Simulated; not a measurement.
# O4K2, revPBE: a self-consistent calculation at fixed positions

Program: an electronic-structure code (development build), plane waves with its own PAW datasets. The cell is a crystal's, with a point defect. It was generated, and needn't be a real material.

## Input

Lengths are in Å, energies in eV and positions fractional. Keys for the starting density, mixing and convergence are left out.

```yaml
crystal:
  lattice:
    - [-0.026083, 4.389859, 0.000669]
    - [4.358563, -0.026083, 0.023645]
    - [2.130431, 2.180874, -6.61333]
  atoms:
    - { symbol: O, position: [0.183928, 0.174651, 0.662772] }
    - { symbol: O, position: [0.795212, 0.848175, 0.328664] }
    - { symbol: O, position: [0.508734, 0.011473, 0.005335] }
    - { symbol: O, position: [0.932305, 0.478667, 0.014947] }
    - { symbol: K, position: [0.42081, 0.297836, 0.272871] }
    - { symbol: K, position: [0.62555, 0.701958, 0.698209] }
kpoints:
  mp_grid: { grid: [4, 4, 3], shift: [0.5, 0.5, 0.5] }
magnetization:
  spin_polarized: false
scf:
  occupations: { method: gaussian, width: 0.0987 }
  lower_state_search: "off"
hamiltonian:
  pseudopotentials: { kind: paw }
  xc: revpbe
basis:
  ecutwfc: 420
```

## Result

- Free energy: -5342.0021 eV per cell, -890.3337 eV per atom (its zero depends on the PAW datasets)
- Energy extrapolated to zero smearing: -5341.9439 eV per cell
- Valence electrons: 42
- k-points at the start of the run: 24
- Spin: not polarised

Electrons near each atom are the smooth valence density's integral over a sphere (radii in Å: O 0.95, K 1.40). The spheres may overlap, only waves up to 11 Å⁻¹ are summed, and the values aren't ionic charges.

| Atom | Electrons |
|---|---|
| O 1 | 5.22 |
| O 2 | 5.23 |
| O 3 | 5.15 |
| O 4 | 5.15 |
| K 5 | 7.91 |
| K 6 | 7.85 |

Long-wave Fourier components of the smooth valence density, as the integral over the cell of the density times exp(-iG·r), in electrons:

| h k l | d, Å | Re | Im |
|---|---|---|---|
| 0 0 1 | 6.625 | 2.15 | -1.21 |
| 1 0 0 | 4.167 | -7.06 | 4.08 |
| 1 0 1 | 4.166 | 1.30 | 3.03 |
| 0 1 0 | 4.153 | 1.58 | -1.45 |
| 0 1 1 | 4.127 | -5.96 | -1.95 |
| 0 0 2 | 3.313 | -5.35 | -3.17 |
| 0 1 -1 | 3.119 | 1.65 | -1.24 |
| 1 0 -1 | 3.114 | -1.51 | 0.05 |
| 1 0 2 | 3.113 | 1.46 | 0.90 |
| 1 -1 0 | 3.111 | 8.47 | -1.39 |
| 0 1 2 | 3.086 | -1.82 | 1.11 |
| 1 1 1 | 3.075 | 10.8 | -1.65 |
| 1 -1 1 | 2.824 | -18.1 | -0.81 |
| 1 -1 -1 | 2.808 | -9.76 | -3.21 |

This state isn't known to be the ground state.
